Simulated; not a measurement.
# I2Al4La4, r2SCAN: a self-consistent calculation at fixed positions

Program: an electronic-structure code (development build), plane waves with its own PAW datasets. The cell is a crystal's, with a point defect. It was generated, and needn't be a real material.

## Input

Lengths are in Å, energies in eV and positions fractional. Keys for the starting density, mixing and convergence are left out.

```yaml
crystal:
  lattice:
    - [4.472792, -0.001177, 0.071436]
    - [-2.237415, 3.825024, -0.057799]
    - [0.287669, -0.102675, 18.291646]
  atoms:
    - { symbol: I, position: [0.687434, 0.32596, 0.968891] }
    - { symbol: Al, position: [0.332856, 0.721365, 0.515804] }
    - { symbol: Al, position: [0.616603, 0.241053, 0.491689] }
    - { symbol: Al, position: [0.414719, 0.670624, 0.003612] }
    - { symbol: Al, position: [0.344779, 0.692027, 0.260028] }
    - { symbol: I, position: [0.721582, 0.355074, 0.74626] }
    - { symbol: La, position: [0.931715, 0.947278, 0.129481] }
    - { symbol: La, position: [0.030325, 0.007324, 0.619693] }
    - { symbol: La, position: [0.9692, 0.964193, 0.387105] }
    - { symbol: La, position: [0.976303, 0.97808, 0.877451] }
kpoints:
  mp_grid: { grid: [5, 5, 1], shift: [0.0, 0.0, 0.0] }
magnetization:
  spin_polarized: false
scf:
  occupations: { method: fermi_dirac, width: 0.0122 }
  lower_state_search: "off"
hamiltonian:
  pseudopotentials: { kind: paw }
  xc: r2scan
basis:
  ecutwfc: 500
```

## Result

- Free energy: -42277.3605 eV per cell, -4227.7361 eV per atom (its zero depends on the PAW datasets)
- Energy extrapolated to zero smearing: -42277.3586 eV per cell
- Valence electrons: 90
- k-points at the start of the run: 13
- Spin: not polarised

Electrons near each atom are the smooth valence density's integral over a sphere (radii in Å: I 1.40, Al 1.40, La 1.40). The spheres may overlap, only waves up to 11 Å⁻¹ are summed, and the values aren't ionic charges.

| Atom | Electrons |
|---|---|
| I 1 | 15.36 |
| Al 2 | 2.35 |
| Al 3 | 2.35 |
| Al 4 | 2.31 |
| Al 5 | 1.75 |
| I 6 | 15.15 |
| La 7 | 8.12 |
| La 8 | 8.19 |
| La 9 | 8.14 |
| La 10 | 8.32 |

Long-wave Fourier components of the smooth valence density, as the integral over the cell of the density times exp(-iG·r), in electrons:

| h k l | d, Å | Re | Im |
|---|---|---|---|
| 0 0 1 | 18.284 | 12.0 | 17.1 |
| 0 0 2 | 9.142 | 5.86 | 5.21 |
| 0 0 3 | 6.095 | 9.29 | -3.97 |
| 0 0 4 | 4.571 | 1.95 | 12.2 |
| 1 -1 0 | 3.860 | 4.17 | -16.4 |
| 1 0 0 | 3.860 | 11.9 | 24.5 |
| 0 1 0 | 3.824 | 7.93 | -14.4 |
| 1 -1 1 | 3.803 | 6.29 | -15.3 |
| 1 0 1 | 3.793 | -16.8 | 10.4 |
| 1 0 -1 | 3.760 | 7.54 | 14.3 |
| 1 -1 -1 | 3.752 | -18.1 | 2.54 |
| 0 1 -1 | 3.752 | -20.2 | -0.36 |
| 0 1 1 | 3.735 | 7.80 | -15.8 |
| 0 0 5 | 3.657 | 6.00 | 20.4 |

This state isn't known to be the ground state.
